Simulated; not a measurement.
# Th2Ti4O12, PBE +U: a self-consistent calculation at fixed positions

Program: an electronic-structure code (development build), plane waves with its own PAW datasets. The cell matches entry 9006639 of the Crystallography Open Database, at 1.031 times its volume per atom.

## Input

Lengths are in Å, energies in eV and positions fractional. Keys for the starting density, mixing and convergence are left out.

```yaml
crystal:
  lattice:
    - [8.38226786, 1.93115741, -6.2240676]
    - [4.95772179, -1.93115741, 0.0]
    - [1.53317572, 1.93115741, 6.2240676]
  atoms:
    - { symbol: Th, position: [0.0, 0.0, 0.0] }
    - { symbol: Th, position: [0.5, 0.0, 0.5] }
    - { symbol: Ti, position: [0.2144, 0.8236, 0.6092] }
    - { symbol: Ti, position: [0.7144, 0.8236, 0.1092] }
    - { symbol: Ti, position: [0.2856, 0.1764, 0.8908] }
    - { symbol: Ti, position: [0.7856, 0.1764, 0.3908] }
    - { symbol: O, position: [0.3325, 0.98, 0.6475] }
    - { symbol: O, position: [0.8325, 0.98, 0.1475] }
    - { symbol: O, position: [0.1675, 0.02, 0.8525] }
    - { symbol: O, position: [0.6675, 0.02, 0.3525] }
    - { symbol: O, position: [0.2725, 0.66, 0.3875] }
    - { symbol: O, position: [0.7725, 0.66, 0.8875] }
    - { symbol: O, position: [0.2275, 0.34, 0.1125] }
    - { symbol: O, position: [0.7275, 0.34, 0.6125] }
    - { symbol: O, position: [0.4365, 0.283, 0.8465] }
    - { symbol: O, position: [0.9365, 0.283, 0.3465] }
    - { symbol: O, position: [0.0635, 0.717, 0.6535] }
    - { symbol: O, position: [0.5635, 0.717, 0.1535] }
kpoints:
  mp_grid: { grid: [3, 5, 3], shift: [0.0, 0.5, 0.5] }
magnetization:
  spin_polarized: true
scf:
  occupations: { method: fermi_dirac }
hamiltonian:
  pseudopotentials: { kind: paw }
  xc: pbe
  hubbard:
    projectors: all-electron-ortho-atomic
    sites: [{ species: Ti, l: d, u_eff: 6.38 }]
basis:
  ecutwfc: 420
```

## Result

- Free energy: -43284.5306 eV per cell, -2404.6961 eV per atom (its zero depends on the PAW datasets)
- Energy extrapolated to zero smearing: -43284.5306 eV per cell
- Valence electrons: 144
- k-points at the start of the run: 23
- Spin: collinear, with every site's spin moment under 0.01 μB

Electrons near each atom are the smooth valence density's integral over a sphere (radii in Å: Th 1.40, Ti 1.40, O 0.95). The spheres may overlap, only waves up to 11 Å⁻¹ are summed, and the values aren't ionic charges.

| Atom | Electrons |
|---|---|
| Th 1 | 8.58 |
| Th 2 | 8.58 |
| Ti 3 | 11.76 |
| Ti 4 | 11.76 |
| Ti 5 | 11.76 |
| Ti 6 | 11.76 |
| O 7 | 5.79 |
| O 8 | 5.79 |
| O 9 | 5.79 |
| O 10 | 5.79 |
| O 11 | 5.77 |
| O 12 | 5.77 |
| O 13 | 5.77 |
| O 14 | 5.77 |
| O 15 | 5.78 |
| O 16 | 5.78 |
| O 17 | 5.78 |
| O 18 | 5.78 |

Long-wave Fourier components of the smooth valence density, as its integral over the cell times exp(-iG·r), in electrons:

| h k l | d, Å | Re | Im |
|---|---|---|---|
| 1 0 -1 | 6.224 | -25.7 | 0.00 |
| 2 1 0 | 4.814 | 18.9 | 0.00 |
| 1 1 1 | 4.344 | -15.9 | 0.00 |
| 0 1 0 | 3.529 | 29.2 | 0.00 |
| 1 0 1 | 3.529 | 29.2 | 0.00 |
| 3 1 -1 | 3.431 | 35.8 | 0.00 |
| 1 1 -1 | 3.366 | -33.1 | 0.00 |
| 2 0 0 | 3.366 | -33.1 | 0.00 |
| 2 0 -2 | 3.112 | 12.9 | 0.00 |
| 0 1 2 | 2.956 | 32.8 | 0.00 |
| 0 0 2 | 2.841 | 3.99 | 0.00 |
| 1 -1 -1 | 2.841 | 3.99 | 0.00 |
| 2 1 -2 | 2.600 | -10.3 | 0.00 |
| 3 0 -1 | 2.600 | -10.3 | 0.00 |

This state isn't known to be the ground state.
